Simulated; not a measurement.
# F5NiNb, r2SCAN with spin-orbit coupling: a self-consistent calculation at fixed positions

Program: an electronic-structure code (development build), plane waves with its own PAW datasets. The cell is a crystal's, with a point defect. It was generated, and needn't be a real material.

## Input

Lengths are in Å, energies in eV and positions fractional. Keys for the starting density, mixing and convergence are left out.

```yaml
crystal:
  lattice:
    - [5.524038, 0.237292, 0.051847]
    - [-2.556518, 4.677452, 0.009968]
    - [-2.648649, 1.51592, 4.719048]
  atoms:
    - { symbol: F, position: [0.274585, 0.235097, 0.271698] }
    - { symbol: F, position: [0.766686, 0.808791, 0.235567] }
    - { symbol: F, position: [0.668718, 0.744344, 0.776306] }
    - { symbol: F, position: [0.238189, 0.171848, 0.769186] }
    - { symbol: F, position: [0.851385, 0.322253, 0.73109] }
    - { symbol: Ni, position: [0.988575, 0.044757, 0.985563], spin: 2, spin_axis: [-0.4713, 0.26974, 0.83971] }
    - { symbol: Nb, position: [0.544653, 0.563299, 0.529859], spin: 1, spin_axis: [-0.4713, 0.26974, 0.83971] }
kpoints:
  mp_grid: { grid: [4, 4, 4], shift: [0.5, 0.0, 0.0] }
magnetization:
  noncollinear: true
  spin_orbit: true
scf:
  occupations: { method: cold, width: 0.0791 }
hamiltonian:
  pseudopotentials: { kind: paw_fr }
  xc: r2scan
basis:
  ecutwfc: 500
```

## Result

- Free energy: -14451.3093 eV per cell, -2064.4728 eV per atom (its zero depends on the PAW datasets)
- Energy extrapolated to zero smearing: -14451.3093 eV per cell
- Valence electrons: 66
- k-points at the start of the run: 64
- Spin: spinor wavefunctions
- Total spin moment of the cell: about (0.0, 0.0, 0.0) μB

Electrons near each atom are the smooth valence density's integral over a sphere (radii in Å: F 0.96, Ni 1.38, Nb 1.40). The spheres may overlap, only waves up to 11 Å⁻¹ are summed, and the values aren't ionic charges. The spin moments are the program's own, under a smooth weight round each atom that overlaps its neighbours', so an atom can show some of a neighbour's spin and they needn't add up to the total.

| Atom | Electrons | Spin moment (x, y, z), μB |
|---|---|---|
| F 1 | 6.71 | -0.04, 0.02, 0.06 |
| F 2 | 6.76 | -0.01, 0.01, 0.03 |
| F 3 | 6.85 | 0.04, -0.02, -0.07 |
| F 4 | 6.72 | -0.03, 0.02, 0.05 |
| F 5 | 6.85 | -0.06, 0.03, 0.10 |
| Ni 6 | 18.23 | -0.78, 0.45, 1.39 |
| Nb 7 | 11.49 | 0.55, -0.31, -0.98 |

Long-wave Fourier components of the smooth valence density, as its integral over the cell times exp(-iG·r), in electrons:

| h k l | d, Å | Re | Im |
|---|---|---|---|
| 0 0 1 | 4.732 | 7.11 | 9.42 |
| 1 0 0 | 4.717 | 7.40 | 7.92 |
| 0 1 0 | 4.513 | 9.24 | -6.34 |
| 1 -1 -1 | 4.371 | 9.47 | 8.83 |
| 1 0 -1 | 4.022 | 26.6 | -1.64 |
| 0 1 1 | 3.992 | 26.9 | -7.88 |
| 1 -1 0 | 3.879 | 38.9 | 7.54 |
| 1 0 1 | 2.919 | 14.6 | 1.30 |
| 1 1 0 | 2.868 | 1.02 | -14.5 |
| 0 1 -1 | 2.831 | 15.0 | -1.60 |
| 1 -1 -2 | 2.800 | 3.68 | -0.44 |
| 2 -1 -1 | 2.754 | 12.0 | 12.8 |
| 1 -2 -1 | 2.663 | 9.07 | 6.89 |
| 1 1 1 | 2.477 | 19.4 | 5.88 |

This state isn't known to be the ground state.
